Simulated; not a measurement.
# Li4Ge2Hf, PBE: a self-consistent calculation at fixed positions

Program: an electronic-structure code (development build), plane waves with its own PAW datasets. The cell is a known structure type with other elements put in, at an estimated volume. It was generated, and needn't be a real material.

## Input

Lengths are in Å, energies in eV and positions fractional. Keys for the starting density, mixing and convergence are left out.

```yaml
crystal:
  lattice:
    - [4.857952, 0.0, 0.0]
    - [-2.428976, 4.20711, 0.0]
    - [-2.428976, 1.40237, 6.236306]
  atoms:
    - { symbol: Li, position: [0.787, 0.213, 0.361] }
    - { symbol: Li, position: [0.213, 0.787, 0.639] }
    - { symbol: Li, position: [0.927, 0.073, 0.781] }
    - { symbol: Li, position: [0.073, 0.927, 0.219] }
    - { symbol: Ge, position: [0.635, 0.365, 0.905] }
    - { symbol: Ge, position: [0.365, 0.635, 0.095] }
    - { symbol: Hf, position: [0.5, 0.5, 0.5] }
kpoints:
  mp_grid: { grid: [5, 5, 3], shift: [0.0, 0.0, 0.5] }
magnetization:
  spin_polarized: false
scf:
  occupations: { method: fermi_dirac, width: 0.0641 }
  lower_state_search: "off"
hamiltonian:
  pseudopotentials: { kind: paw }
  xc: pbe
basis:
  ecutwfc: 420
```

## Result

- Free energy: -25129.2079 eV per cell, -3589.8868 eV per atom (its zero depends on the PAW datasets)
- Energy extrapolated to zero smearing: -25129.1721 eV per cell
- Valence electrons: 66
- k-points at the start of the run: 24
- Spin: not polarised

Electrons near each atom are the smooth valence density's integral over a sphere (radii in Å: Li 1.40, Ge 1.40, Hf 1.40). The spheres may overlap, only waves up to 11 Å⁻¹ are summed, and the values aren't ionic charges.

| Atom | Electrons |
|---|---|
| Li 1 | 2.77 |
| Li 2 | 2.77 |
| Li 3 | 2.60 |
| Li 4 | 2.60 |
| Ge 5 | 12.80 |
| Ge 6 | 12.80 |
| Hf 7 | 23.99 |

Long-wave Fourier components of the smooth valence density, as its integral over the cell times exp(-iG·r), in electrons:

| h k l | d, Å | Re | Im |
|---|---|---|---|
| 0 0 1 | 6.236 | -4.80 | 0.00 |
| 0 1 0 | 4.105 | -30.5 | 0.00 |
| 1 0 0 | 4.105 | -30.5 | 0.00 |
| 1 -1 -1 | 4.105 | -30.5 | 0.00 |
| 0 1 1 | 3.837 | 15.9 | 0.00 |
| 1 0 -1 | 3.837 | 15.9 | 0.00 |
| 1 -1 0 | 3.837 | 15.9 | 0.00 |
| 0 1 -1 | 3.128 | -0.20 | 0.00 |
| 1 0 1 | 3.128 | -0.20 | 0.00 |
| 1 -1 -2 | 3.128 | -0.21 | 0.00 |
| 0 0 2 | 3.118 | 20.5 | 0.00 |
| 0 1 2 | 2.796 | -7.18 | 0.00 |
| 1 0 -2 | 2.796 | -7.18 | 0.00 |
| 1 -1 1 | 2.796 | -7.19 | 0.00 |

This state isn't known to be the ground state.
